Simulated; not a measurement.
# GeNb4S8, r2SCAN: a self-consistent calculation at fixed positions

Program: an electronic-structure code (development build), plane waves with its own PAW datasets. The cell is a known structure type with other elements put in, then strained and with its atoms displaced. It was generated, and needn't be a real material.

## Input

Lengths are in Å, energies in eV and positions fractional. Keys for the starting density, mixing and convergence are left out.

```yaml
crystal:
  lattice:
    - [3.510624, 6.107293, 0.015963]
    - [-3.376022, 6.029581, -0.035793]
    - [-0.002284, -4.055045, 5.744866]
  atoms:
    - { symbol: Ge, position: [0.971356, 0.997207, 0.977353] }
    - { symbol: Nb, position: [0.398393, 0.389916, 0.60335] }
    - { symbol: Nb, position: [0.816563, 0.392493, 0.604436] }
    - { symbol: Nb, position: [0.409625, 0.79725, 0.596817] }
    - { symbol: S, position: [0.143328, 0.128019, 0.40209] }
    - { symbol: S, position: [0.128689, 0.148938, 0.878707] }
    - { symbol: S, position: [0.579488, 0.142419, 0.84807] }
    - { symbol: S, position: [0.143344, 0.577857, 0.857033] }
    - { symbol: Nb, position: [0.384834, 0.371151, 0.159857] }
    - { symbol: S, position: [0.625151, 0.627435, 0.373276] }
    - { symbol: S, position: [0.119161, 0.613734, 0.355082] }
    - { symbol: S, position: [0.618654, 0.103836, 0.362293] }
    - { symbol: S, position: [0.616639, 0.635588, 0.88616] }
kpoints:
  mp_grid: { grid: [3, 3, 3], shift: [0.5, 0.5, 0.0] }
magnetization:
  spin_polarized: false
scf:
  occupations: { method: gaussian, width: 0.0107 }
  lower_state_search: "off"
hamiltonian:
  pseudopotentials: { kind: paw }
  xc: r2scan
basis:
  ecutwfc: 500
```

## Result

- Free energy: -29816.2032 eV per cell, -2293.5541 eV per atom (its zero depends on the PAW datasets)
- Energy extrapolated to zero smearing: -29816.2029 eV per cell
- Valence electrons: 114
- k-points at the start of the run: 14
- Spin: not polarised

Electrons near each atom are the smooth valence density's integral over a sphere (radii in Å: Ge 1.40, Nb 1.40, S 1.32). The spheres may overlap, only waves up to 11 Å⁻¹ are summed, and the values aren't ionic charges.

| Atom | Electrons |
|---|---|
| Ge 1 | 13.01 |
| Nb 2 | 11.79 |
| Nb 3 | 11.62 |
| Nb 4 | 11.84 |
| S 5 | 5.45 |
| S 6 | 5.54 |
| S 7 | 5.60 |
| S 8 | 5.52 |
| Nb 9 | 11.74 |
| S 10 | 5.75 |
| S 11 | 5.68 |
| S 12 | 5.68 |
| S 13 | 5.71 |

Long-wave Fourier components of the smooth valence density, as its integral over the cell times exp(-iG·r), in electrons:

| h k l | d, Å | Re | Im |
|---|---|---|---|
| 0 0 1 | 5.738 | -8.30 | 12.1 |
| 1 1 -1 | 5.729 | -9.25 | 10.4 |
| 1 0 0 | 5.725 | -11.0 | -9.14 |
| 0 1 0 | 5.583 | -9.76 | -12.0 |
| 1 1 0 | 4.951 | 15.3 | 2.47 |
| 1 0 -1 | 4.921 | 20.2 | -0.24 |
| 0 1 -1 | 4.918 | 18.0 | -1.08 |
| 1 0 1 | 3.525 | 11.6 | 0.51 |
| 2 1 -1 | 3.522 | 12.1 | 2.62 |
| 1 1 -2 | 3.516 | 11.9 | -2.42 |
| 0 1 1 | 3.459 | 12.2 | -1.92 |
| 1 2 -1 | 3.454 | 12.6 | 0.80 |
| 1 -1 0 | 3.442 | 13.3 | 3.04 |
| 2 1 0 | 3.008 | 17.7 | -4.14 |

This state isn't known to be the ground state.
